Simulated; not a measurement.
# Ag2Be4, r2SCAN0: a self-consistent calculation at fixed positions

Program: an electronic-structure code (development build), plane waves with its own PAW datasets. The cell is strained, with displaced atoms. It was generated, and needn't be a real material.

## Input

Lengths are in Å, energies in eV and positions fractional. Keys for the starting density, mixing and convergence are left out.

```yaml
crystal:
  lattice:
    - [-0.011271, 3.226487, 3.069447]
    - [3.222262, 0.04879, 3.009385]
    - [3.303598, 3.247761, -0.032545]
  atoms:
    - { symbol: Ag, position: [0.997752, 0.96341, 0.034979] }
    - { symbol: Ag, position: [0.289789, 0.197303, 0.297998] }
    - { symbol: Be, position: [0.590921, 0.624584, 0.624246] }
    - { symbol: Be, position: [0.116183, 0.62689, 0.653501] }
    - { symbol: Be, position: [0.609711, 0.642718, 0.144135] }
    - { symbol: Be, position: [0.646055, 0.103388, 0.615389] }
kpoints:
  mp_grid: { grid: [3, 3, 3], shift: [0, 0, 0] }
magnetization:
  spin_polarized: false
scf:
  occupations: { method: fermi_dirac }
hamiltonian:
  pseudopotentials: { kind: paw }
  xc: r2scan0
basis:
  ecutwfc: 500
```

## Result

The hybrid ran on the mesh above. Its free energy and density were then corrected to a 5×5×5 mesh, by adding the change that an r2SCAN run showed between the two meshes.

- Free energy: -15579.2071 eV per cell, -2596.5345 eV per atom (its zero depends on the PAW datasets)
- Valence electrons: 46
- k-points at the start of the run: 14
- Spin: not polarised

Electrons near each atom are the smooth valence density's integral over a sphere (radii in Å: Ag 1.40, Be 1.31). The spheres may overlap, only waves up to 11 Å⁻¹ are summed, and the values aren't ionic charges.

| Atom | Electrons |
|---|---|
| Ag 1 | 18.40 |
| Ag 2 | 18.46 |
| Be 3 | 2.25 |
| Be 4 | 2.16 |
| Be 5 | 2.18 |
| Be 6 | 2.18 |

Long-wave Fourier components of the smooth valence density, as its integral over the cell times exp(-iG·r), in electrons:

| h k l | d, Å | Re | Im |
|---|---|---|---|
| 0 0 1 | 3.716 | 8.44 | -15.6 |
| 1 0 0 | 3.688 | 9.42 | -12.5 |
| 1 1 1 | 3.666 | 15.8 | 13.3 |
| 0 1 0 | 3.594 | 17.3 | -8.72 |
| 0 1 1 | 3.267 | -0.10 | -0.29 |
| 1 0 1 | 3.212 | 1.93 | 4.25 |
| 1 1 0 | 3.055 | -0.23 | 2.08 |
| 1 1 2 | 2.316 | 18.5 | -6.99 |
| 1 -1 0 | 2.266 | 17.7 | -7.32 |
| 1 0 -1 | 2.265 | 19.3 | 2.71 |
| 2 1 1 | 2.224 | 18.1 | -4.03 |
| 0 1 -1 | 2.203 | 16.2 | 9.65 |
| 1 2 1 | 2.199 | 18.5 | 3.27 |
| 0 1 2 | 1.981 | 10.2 | 6.17 |

This state isn't known to be the ground state.
